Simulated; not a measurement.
# FePt2O2H4, PBE with spin-orbit coupling: a self-consistent calculation at fixed positions

Program: an electronic-structure code (development build), plane waves with its own PAW datasets. The cell is a known structure type with other elements put in, at an estimated volume. It was generated, and needn't be a real material.

## Input

Lengths are in Å, energies in eV and positions fractional. Keys for the starting density, mixing and convergence are left out.

```yaml
crystal:
  lattice:
    - [3.349785, 3.893129, 0.0]
    - [3.349785, -3.893129, 0.0]
    - [0.471366, 0.0, -3.279191]
  atoms:
    - { symbol: Fe, position: [0.0, 0.0, 0.0] }
    - { symbol: Pt, position: [0.23866, 0.23866, 0.44156] }
    - { symbol: Pt, position: [0.76134, 0.76134, 0.55844] }
    - { symbol: O, position: [0.24273, 0.75727, 0.0] }
    - { symbol: O, position: [0.75727, 0.24273, 0.0] }
    - { symbol: H, position: [0.4224, 0.7704, 0.901] }
    - { symbol: H, position: [0.2296, 0.5776, 0.099] }
    - { symbol: H, position: [0.5776, 0.2296, 0.099] }
    - { symbol: H, position: [0.7704, 0.4224, 0.901] }
kpoints:
  mp_grid: { grid: [4, 4, 6], shift: [0.5, 0.5, 0.0] }
magnetization:
  noncollinear: true
  spin_orbit: true
scf:
  occupations: { method: fermi_dirac, width: 0.015 }
hamiltonian:
  pseudopotentials: { kind: paw_fr }
  xc: pbe
basis:
  ecutwfc: 420
```

## Result

- Free energy: -30787.8205 eV per cell, -3420.8689 eV per atom (its zero depends on the PAW datasets)
- Energy extrapolated to zero smearing: -30787.8168 eV per cell
- Valence electrons: 68
- k-points at the start of the run: 32
- Spin: spinor wavefunctions, with every site's spin moment under 0.01 μB

Electrons near each atom are the smooth valence density's integral over a sphere (radii in Å: Fe 1.40, Pt 1.40, O 0.95, H 0.66). The spheres may overlap, only waves up to 11 Å⁻¹ are summed, and the values aren't ionic charges.

| Atom | Electrons |
|---|---|
| Fe 1 | 16.99 |
| Pt 2 | 17.06 |
| Pt 3 | 17.06 |
| O 4 | 6.09 |
| O 5 | 6.09 |
| H 6 | 1.16 |
| H 7 | 1.16 |
| H 8 | 1.16 |
| H 9 | 1.16 |

Long-wave Fourier components of the smooth valence density, as its integral over the cell times exp(-iG·r), in electrons:

| h k l | d, Å | Re | Im |
|---|---|---|---|
| 1 0 0 | 5.048 | 15.4 | 0.00 |
| 0 1 0 | 5.048 | 15.4 | 0.00 |
| 1 -1 0 | 3.893 | 27.6 | 0.00 |
| 1 1 0 | 3.316 | -1.21 | 0.00 |
| 0 0 1 | 3.279 | 1.09 | 0.00 |
| 1 0 1 | 2.897 | 1.55 | 0.00 |
| 0 1 1 | 2.897 | 1.55 | 0.00 |
| 1 0 -1 | 2.623 | 16.1 | 0.00 |
| 0 1 -1 | 2.623 | 16.1 | 0.00 |
| 2 0 0 | 2.524 | -15.9 | 0.00 |
| 0 2 0 | 2.524 | -15.9 | 0.00 |
| 1 1 1 | 2.518 | 35.1 | 0.00 |
| 1 -1 1 | 2.508 | -15.1 | 0.00 |
| 1 -1 -1 | 2.508 | -15.1 | 0.00 |

A later search on this cell and these settings reached a state 54 meV per atom lower, so the state above isn't the ground state.
